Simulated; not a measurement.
# InKS2, a composed functional: a self-consistent calculation at fixed positions

Program: an electronic-structure code (development build), plane waves with its own PAW datasets. The cell is a known structure type with other elements put in, at an estimated volume. It was generated, and needn't be a real material.

## Input

Lengths are in Å, energies in eV and positions fractional. Keys for the starting density, mixing and convergence are left out.

```yaml
crystal:
  lattice:
    - [2.032345, 3.52012, 0.0]
    - [-2.032345, 3.52012, 0.0]
    - [0.0, -2.346746, 7.08622]
  atoms:
    - { symbol: In, position: [0.0, 0.0, 0.0] }
    - { symbol: K, position: [0.5, 0.5, 0.5] }
    - { symbol: S, position: [0.26, 0.26, 0.78] }
    - { symbol: S, position: [0.74, 0.74, 0.22] }
kpoints:
  mp_grid: { grid: [3, 3, 2], shift: [0, 0, 0] }
magnetization:
  spin_polarized: false
scf:
  occupations: { method: fermi_dirac }
hamiltonian:
  pseudopotentials: { kind: paw }
  xc: { preset: r2scan0, exx: 0.269 }
basis:
  ecutwfc: 500
```

## Result

The hybrid ran on the mesh above. Its free energy and density were then corrected to a 5×5×3 mesh, by adding the change that an r2SCAN run showed between the two meshes.

- Free energy: -8969.2190 eV per cell, -2242.3048 eV per atom (its zero depends on the PAW datasets)
- Valence electrons: 34
- k-points at the start of the run: 8
- Spin: not polarised

Electrons near each atom are the smooth valence density's integral over a sphere (radii in Å: In 1.40, K 1.40, S 1.32). The spheres may overlap, only waves up to 11 Å⁻¹ are summed, and the values aren't ionic charges.

| Atom | Electrons |
|---|---|
| In 1 | 11.08 |
| K 2 | 7.88 |
| S 3 | 5.26 |
| S 4 | 5.26 |

Long-wave Fourier components of the smooth valence density, as the integral over the cell of the density times exp(-iG·r), in electrons:

| h k l | d, Å | Re | Im |
|---|---|---|---|
| 0 0 1 | 7.086 | 5.58 | 0.00 |
| 0 0 2 | 3.543 | 7.91 | 0.00 |
| 0 1 0 | 3.473 | 2.24 | 0.00 |
| 1 0 0 | 3.473 | 2.24 | 0.00 |
| 1 1 -1 | 3.473 | 2.24 | 0.00 |
| 0 1 -1 | 3.342 | 7.39 | 0.00 |
| 1 0 -1 | 3.342 | 7.39 | 0.00 |
| 1 1 0 | 3.342 | 7.39 | 0.00 |
| 0 1 1 | 2.935 | 17.2 | 0.00 |
| 1 0 1 | 2.935 | 17.2 | 0.00 |
| 1 1 -2 | 2.935 | 17.2 | 0.00 |
| 0 1 -2 | 2.711 | 0.93 | 0.00 |
| 1 0 -2 | 2.711 | 0.93 | 0.00 |
| 1 1 1 | 2.711 | 0.93 | 0.00 |

This state isn't known to be the ground state.
